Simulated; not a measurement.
# BiC2O2, PBE: a self-consistent calculation at fixed positions

Program: an electronic-structure code (development build), plane waves with its own PAW datasets. The system is an isolated atom, molecule or cluster in a periodic box.

## Input

Lengths are in Å, energies in eV and positions fractional. Keys for the starting density, mixing and convergence are left out.

```yaml
crystal:
  lattice:
    - [18.466059, 0.0, 0.0]
    - [0.0, 18.466059, 0.0]
    - [0.0, 0.0, 18.466059]
  atoms:
    - { symbol: Bi, position: [0.5, 0.5, 0.5] }
    - { symbol: C, position: [0.5, 0.5, 0.614172198] }
    - { symbol: O, position: [0.5, 0.5, 0.676448615] }
    - { symbol: C, position: [0.5, 0.5, 0.385827802] }
    - { symbol: O, position: [0.5, 0.5, 0.323551385] }
kpoints:
  mp_grid: { grid: [1, 1, 1], shift: [0.0, 0.0, 0.0] }
magnetization:
  spin_polarized: false
scf:
  occupations: { method: fermi_dirac }
  lower_state_search: "off"
hamiltonian:
  pseudopotentials: { kind: paw }
  xc: pbe
total_charge: 1
basis:
  ecutwfc: 420
```

## Result

- Free energy: -14019.4389 eV per cell, -2803.8878 eV per atom (its zero depends on the PAW datasets)
- Energy extrapolated to zero smearing: -14019.3003 eV per cell
- Valence electrons: 34
- k-points at the start of the run: 1
- Spin: not polarised

Electrons near each atom are the smooth valence density's integral over a sphere (radii in Å: Bi 1.40, C 1.06, O 0.95). The spheres may overlap, only waves up to 11 Å⁻¹ are summed, and the values aren't ionic charges.

| Atom | Electrons |
|---|---|
| Bi 1 | 12.92 |
| C 2 | 4.86 |
| O 3 | 5.90 |
| C 4 | 4.86 |
| O 5 | 5.90 |

Long-wave Fourier components of the smooth valence density, as its integral over the cell times exp(-iG·r), in electrons:

| h k l | d, Å | Re | Im |
|---|---|---|---|
| 0 0 1 | 18.466 | -25.1 | 0.00 |
| 0 1 0 | 18.466 | -33.5 | 0.00 |
| 1 0 0 | 18.466 | -33.5 | 0.00 |
| 0 1 1 | 13.057 | 24.7 | 0.00 |
| 0 1 -1 | 13.057 | 24.7 | 0.00 |
| 1 0 1 | 13.057 | 24.7 | 0.00 |
| 1 0 -1 | 13.057 | 24.7 | 0.00 |
| 1 1 0 | 13.057 | 33.1 | 0.00 |
| 1 -1 0 | 13.057 | 33.1 | 0.00 |
| 1 1 1 | 10.661 | -24.3 | 0.00 |
| 1 1 -1 | 10.661 | -24.3 | 0.00 |
| 1 -1 1 | 10.661 | -24.3 | 0.00 |
| 1 -1 -1 | 10.661 | -24.3 | 0.00 |
| 0 0 2 | 9.233 | 7.43 | 0.00 |

This state isn't known to be the ground state.
